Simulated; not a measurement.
# VF6Cs2Tl, r2SCAN +U: a self-consistent calculation at fixed positions

Program: an electronic-structure code (development build), plane waves with its own PAW datasets. The cell is a slab in vacuum. It was generated, and needn't be a real material.

## Input

Lengths are in Å, energies in eV and positions fractional. Keys for the starting density, mixing and convergence are left out.

```yaml
crystal:
  lattice:
    - [6.43895, 0.0, 0.0]
    - [3.237886, -5.437166, 0.0]
    - [0.0, 0.0, 15.915471]
  atoms:
    - { symbol: V, position: [0.344929, 0.247353, 0.291727] }
    - { symbol: F, position: [0.252489, 0.805632, 0.038249] }
    - { symbol: F, position: [0.848312, 0.232827, 0.030496] }
    - { symbol: F, position: [0.033986, 0.403035, 0.224214] }
    - { symbol: F, position: [0.452624, 0.009422, 0.225107] }
    - { symbol: F, position: [0.476842, 0.413038, 0.224139] }
    - { symbol: F, position: [0.831568, 0.81908, 0.02998] }
    - { symbol: Cs, position: [0.31492, 0.296477, 0.05428] }
    - { symbol: Cs, position: [0.988839, 0.936041, 0.214574] }
    - { symbol: Tl, position: [0.634156, 0.631956, 0.121851] }
kpoints:
  mp_grid: { grid: [3, 4, 1], shift: [0.0, 0.0, 0.0] }
magnetization:
  spin_polarized: true
scf:
  occupations: { method: fermi_dirac }
hamiltonian:
  pseudopotentials: { kind: paw }
  xc: r2scan
  hubbard:
    projectors: all-electron-ortho-atomic
    sites: [{ species: V, l: d, u_eff: 5.41 }]
basis:
  ecutwfc: 500
```

## Result

- Free energy: -30607.0273 eV per cell, -3060.7027 eV per atom (its zero depends on the PAW datasets)
- Energy extrapolated to zero smearing: -30607.0082 eV per cell
- Valence electrons: 86
- k-points at the start of the run: 7
- Spin: collinear
- Total spin moment of the cell: about 4.0 μB

Electrons near each atom are the smooth valence density's integral over a sphere (radii in Å: V 1.40, F 0.96, Cs 1.40, Tl 1.40). The spheres may overlap, only waves up to 11 Å⁻¹ are summed, and the values aren't ionic charges. The spin moments are the program's own, from other spheres that don't overlap.

| Atom | Electrons | Spin moment, μB |
|---|---|---|
| V 1 | 12.87 | 1.81 |
| F 2 | 6.59 | 0.21 |
| F 3 | 6.56 | 0.27 |
| F 4 | 6.72 | 0.01 |
| F 5 | 6.87 | 0.03 |
| F 6 | 6.74 | 0.01 |
| F 7 | 6.57 | 0.25 |
| Cs 8 | 6.68 | 0.00 |
| Cs 9 | 6.67 | 0.00 |
| Tl 10 | 11.07 | 0.10 |

Eigenvalues of the Hubbard occupation matrices (spin up; spin down):

- V 1 3d: 0.08 0.14 0.95 0.99 1.00; 0.03 0.04 0.05 0.07 0.12

Long-wave Fourier components of the smooth valence density, as its integral over the cell times exp(-iG·r), in electrons:

| h k l | d, Å | Re | Im |
|---|---|---|---|
| 0 0 1 | 15.915 | 40.0 | -57.0 |
| 0 0 2 | 7.958 | -11.3 | -28.5 |
| 1 1 0 | 5.549 | -8.64 | 2.27 |
| 1 0 0 | 5.532 | -8.60 | -6.15 |
| 0 1 0 | 5.437 | -1.71 | -8.65 |
| 0 0 3 | 5.305 | 7.20 | 5.90 |
| 1 1 1 | 5.239 | 7.72 | 6.54 |
| 1 1 -1 | 5.239 | 2.69 | -15.9 |
| 1 0 1 | 5.226 | -6.76 | 17.0 |
| 1 0 -1 | 5.226 | 10.1 | -3.93 |
| 0 1 1 | 5.145 | -11.4 | 10.7 |
| 0 1 -1 | 5.145 | 10.6 | 4.37 |
| 1 1 2 | 4.551 | 4.71 | -8.89 |
| 1 1 -2 | 4.551 | 23.1 | -0.94 |

This state isn't known to be the ground state.
